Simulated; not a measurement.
# LuSi2Ru2, r2SCAN: a self-consistent calculation at fixed positions

Program: an electronic-structure code (development build), plane waves with its own PAW datasets. The cell is strained, with displaced atoms. It was generated, and needn't be a real material.

## Input

Lengths are in Å, energies in eV and positions fractional. Keys for the starting density, mixing and convergence are left out.

```yaml
crystal:
  lattice:
    - [-0.014931, 4.025647, -0.010789]
    - [4.024849, -0.014931, 0.00227]
    - [2.002375, 2.017641, -4.595419]
  atoms:
    - { symbol: Lu, position: [0.012358, 0.989034, 0.009043] }
    - { symbol: Si, position: [0.386352, 0.385259, 0.234417] }
    - { symbol: Si, position: [0.604691, 0.63486, 0.768841] }
    - { symbol: Ru, position: [0.713536, 0.245258, 0.507607] }
    - { symbol: Ru, position: [0.252444, 0.744701, 0.508055] }
kpoints:
  mp_grid: { grid: [5, 5, 4], shift: [0.5, 0.5, 0.5] }
magnetization:
  spin_polarized: false
scf:
  occupations: { method: fermi_dirac }
  lower_state_search: "off"
hamiltonian:
  pseudopotentials: { kind: paw }
  xc: r2scan
basis:
  ecutwfc: 500
```

## Result

- Free energy: -27807.0462 eV per cell, -5561.4092 eV per atom (its zero depends on the PAW datasets)
- Energy extrapolated to zero smearing: -27807.0054 eV per cell
- Valence electrons: 65
- k-points at the start of the run: 50
- Spin: not polarised

Electrons near each atom are the smooth valence density's integral over a sphere (radii in Å: Lu 1.40, Si 1.40, Ru 1.40). The spheres may overlap, only waves up to 11 Å⁻¹ are summed, and the values aren't ionic charges.

| Atom | Electrons |
|---|---|
| Lu 1 | 22.95 |
| Si 2 | 4.35 |
| Si 3 | 4.42 |
| Ru 4 | 15.69 |
| Ru 5 | 15.67 |

Long-wave Fourier components of the smooth valence density, as its integral over the cell times exp(-iG·r), in electrons:

| h k l | d, Å | Re | Im |
|---|---|---|---|
| 0 0 1 | 4.591 | -4.35 | 0.08 |
| 1 0 1 | 3.694 | 19.3 | -2.47 |
| 0 1 0 | 3.688 | 16.5 | 1.48 |
| 0 1 1 | 3.685 | 16.4 | 0.44 |
| 1 0 0 | 3.680 | 13.5 | -1.87 |
| 1 -1 0 | 2.857 | 0.09 | -3.66 |
| 1 1 1 | 2.836 | 0.28 | -2.84 |
| 1 0 2 | 2.443 | 13.4 | -2.86 |
| 0 1 -1 | 2.438 | 15.5 | 1.85 |
| 0 1 2 | 2.435 | 15.4 | -0.72 |
| 1 -1 1 | 2.431 | 29.8 | -2.61 |
| 1 0 -1 | 2.430 | 17.2 | 0.00 |
| 1 -1 -1 | 2.421 | 30.1 | 0.57 |
| 1 1 2 | 2.416 | 29.9 | -1.19 |

This state isn't known to be the ground state.
